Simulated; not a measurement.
# Ta4Se8, r2SCAN: a self-consistent calculation at fixed positions

Program: an electronic-structure code (development build), plane waves with its own PAW datasets. The cell is a known structure type with other elements put in, at an estimated volume. It was generated, and needn't be a real material.

## Input

Lengths are in Å, energies in eV and positions fractional. Keys for the starting density, mixing and convergence are left out.

```yaml
crystal:
  lattice:
    - [7.128226, 0.0, 0.0]
    - [0.0, 4.191401, 0.0]
    - [0.0, 0.0, 8.450484]
  atoms:
    - { symbol: Ta, position: [0.24745, 0.25, 0.11982] }
    - { symbol: Ta, position: [0.25255, 0.75, 0.61982] }
    - { symbol: Ta, position: [0.74745, 0.25, 0.38018] }
    - { symbol: Ta, position: [0.75255, 0.75, 0.88018] }
    - { symbol: Se, position: [0.8597, 0.25, 0.0698] }
    - { symbol: Se, position: [0.6403, 0.75, 0.5698] }
    - { symbol: Se, position: [0.3597, 0.25, 0.4302] }
    - { symbol: Se, position: [0.1403, 0.75, 0.9302] }
    - { symbol: Se, position: [0.9703, 0.25, 0.6662] }
    - { symbol: Se, position: [0.5297, 0.75, 0.1662] }
    - { symbol: Se, position: [0.4703, 0.25, 0.8338] }
    - { symbol: Se, position: [0.0297, 0.75, 0.3338] }
kpoints:
  mp_grid: { grid: [3, 4, 2], shift: [0.0, 0.0, 0.5] }
magnetization:
  spin_polarized: false
scf:
  occupations: { method: methfessel_paxton, width: 0.0346 }
  lower_state_search: "off"
hamiltonian:
  pseudopotentials: { kind: paw }
  xc: r2scan
basis:
  ecutwfc: 500
```

## Result

- Free energy: -83605.5572 eV per cell, -6967.1298 eV per atom (its zero depends on the PAW datasets)
- Energy extrapolated to zero smearing: -83605.5570 eV per cell
- Valence electrons: 180
- k-points at the start of the run: 6
- Spin: not polarised

Electrons near each atom are the smooth valence density's integral over a sphere (radii in Å: Ta 1.40, Se 1.40). The spheres may overlap, only waves up to 11 Å⁻¹ are summed, and the values aren't ionic charges.

| Atom | Electrons |
|---|---|
| Ta 1 | 10.82 |
| Ta 2 | 10.82 |
| Ta 3 | 10.82 |
| Ta 4 | 10.82 |
| Se 5 | 15.18 |
| Se 6 | 15.18 |
| Se 7 | 15.18 |
| Se 8 | 15.18 |
| Se 9 | 15.00 |
| Se 10 | 15.00 |
| Se 11 | 15.00 |
| Se 12 | 15.00 |

Long-wave Fourier components of the smooth valence density, as the integral over the cell of the density times exp(-iG·r), in electrons:

| h k l | d, Å | Re | Im |
|---|---|---|---|
| 1 0 1 | 5.449 | 5.04 | 0.00 |
| 1 0 -1 | 5.449 | 5.04 | 0.00 |
| 0 0 2 | 4.225 | 10.0 | 0.00 |
| 0 1 1 | 3.755 | -0.29 | 0.00 |
| 0 1 -1 | 3.755 | 0.29 | 0.00 |
| 1 0 2 | 3.635 | 5.38 | 0.00 |
| 1 0 -2 | 3.635 | -5.38 | 0.00 |
| 2 0 0 | 3.564 | 4.78 | 0.00 |
| 1 1 1 | 3.322 | 6.94 | 0.00 |
| 1 1 -1 | 3.322 | 6.94 | 0.00 |
| 1 -1 1 | 3.322 | -6.94 | 0.00 |
| 1 -1 -1 | 3.322 | -6.94 | 0.00 |
| 2 0 1 | 3.284 | 4.09 | 0.00 |
| 2 0 -1 | 3.284 | -4.09 | 0.00 |

This state isn't known to be the ground state.
